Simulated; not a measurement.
# ZrCaB2O7, PBE: a self-consistent calculation at fixed positions

Program: an electronic-structure code (development build), plane waves with its own PAW datasets. The cell is a known structure type with other elements put in, then strained and with its atoms displaced. It was generated, and needn't be a real material.

## Input

Lengths are in Å, energies in eV and positions fractional. Keys for the starting density, mixing and convergence are left out.

```yaml
crystal:
  lattice:
    - [3.304484, 4.185509, 7.3e-05]
    - [3.292808, -4.176269, -0.001902]
    - [0.915391, 0.000233, -4.446232]
  atoms:
    - { symbol: Zr, position: [0.310336, 0.696945, 0.501254] }
    - { symbol: Ca, position: [0.69924, 0.283992, 0.506361] }
    - { symbol: B, position: [0.195504, 0.206368, 0.090136] }
    - { symbol: B, position: [0.775847, 0.797208, 0.917395] }
    - { symbol: O, position: [0.932744, 0.061652, 0.006239] }
    - { symbol: O, position: [0.371096, 0.368824, 0.774588] }
    - { symbol: O, position: [0.622431, 0.621764, 0.224762] }
    - { symbol: O, position: [0.339554, 0.031491, 0.261952] }
    - { symbol: O, position: [0.961678, 0.657494, 0.753116] }
    - { symbol: O, position: [0.116411, 0.414506, 0.289483] }
    - { symbol: O, position: [0.588054, 0.883106, 0.704844] }
kpoints:
  mp_grid: { grid: [4, 4, 4], shift: [0.5, 0.0, 0.0] }
magnetization:
  spin_polarized: false
scf:
  occupations: { method: fermi_dirac }
  lower_state_search: "off"
hamiltonian:
  pseudopotentials: { kind: paw }
  xc: pbe
basis:
  ecutwfc: 420
```

## Result

- Free energy: -10291.8862 eV per cell, -935.6260 eV per atom (its zero depends on the PAW datasets)
- Energy extrapolated to zero smearing: -10291.7351 eV per cell
- Valence electrons: 70
- k-points at the start of the run: 32
- Spin: not polarised

Electrons near each atom are the smooth valence density's integral over a sphere (radii in Å: Zr 1.40, Ca 1.40, B 1.15, O 0.95). The spheres may overlap, only waves up to 11 Å⁻¹ are summed, and the values aren't ionic charges.

| Atom | Electrons |
|---|---|
| Zr 1 | 10.82 |
| Ca 2 | 8.81 |
| B 3 | 3.81 |
| B 4 | 3.86 |
| O 5 | 5.72 |
| O 6 | 5.68 |
| O 7 | 5.70 |
| O 8 | 5.81 |
| O 9 | 5.74 |
| O 10 | 5.72 |
| O 11 | 5.81 |

Long-wave Fourier components of the smooth valence density, as its integral over the cell times exp(-iG·r), in electrons:

| h k l | d, Å | Re | Im |
|---|---|---|---|
| 1 0 0 | 5.120 | -5.67 | -2.80 |
| 0 1 0 | 5.106 | -4.31 | 2.87 |
| 0 0 1 | 4.446 | -8.57 | 0.05 |
| 1 -1 0 | 4.181 | -1.31 | 5.73 |
| 1 0 1 | 3.659 | 3.57 | 2.45 |
| 0 1 1 | 3.655 | 2.36 | -2.28 |
| 1 1 0 | 3.231 | -1.23 | 0.16 |
| 1 0 -1 | 3.119 | 13.4 | 2.87 |
| 0 1 -1 | 3.115 | 11.2 | -1.98 |
| 1 -1 -1 | 3.046 | 16.4 | 0.61 |
| 1 -1 1 | 3.045 | 16.9 | 0.20 |
| 1 1 1 | 2.908 | -19.8 | -0.52 |
| 2 -1 0 | 2.562 | 1.84 | 1.70 |
| 2 0 0 | 2.560 | -2.22 | 1.03 |

This state isn't known to be the ground state.
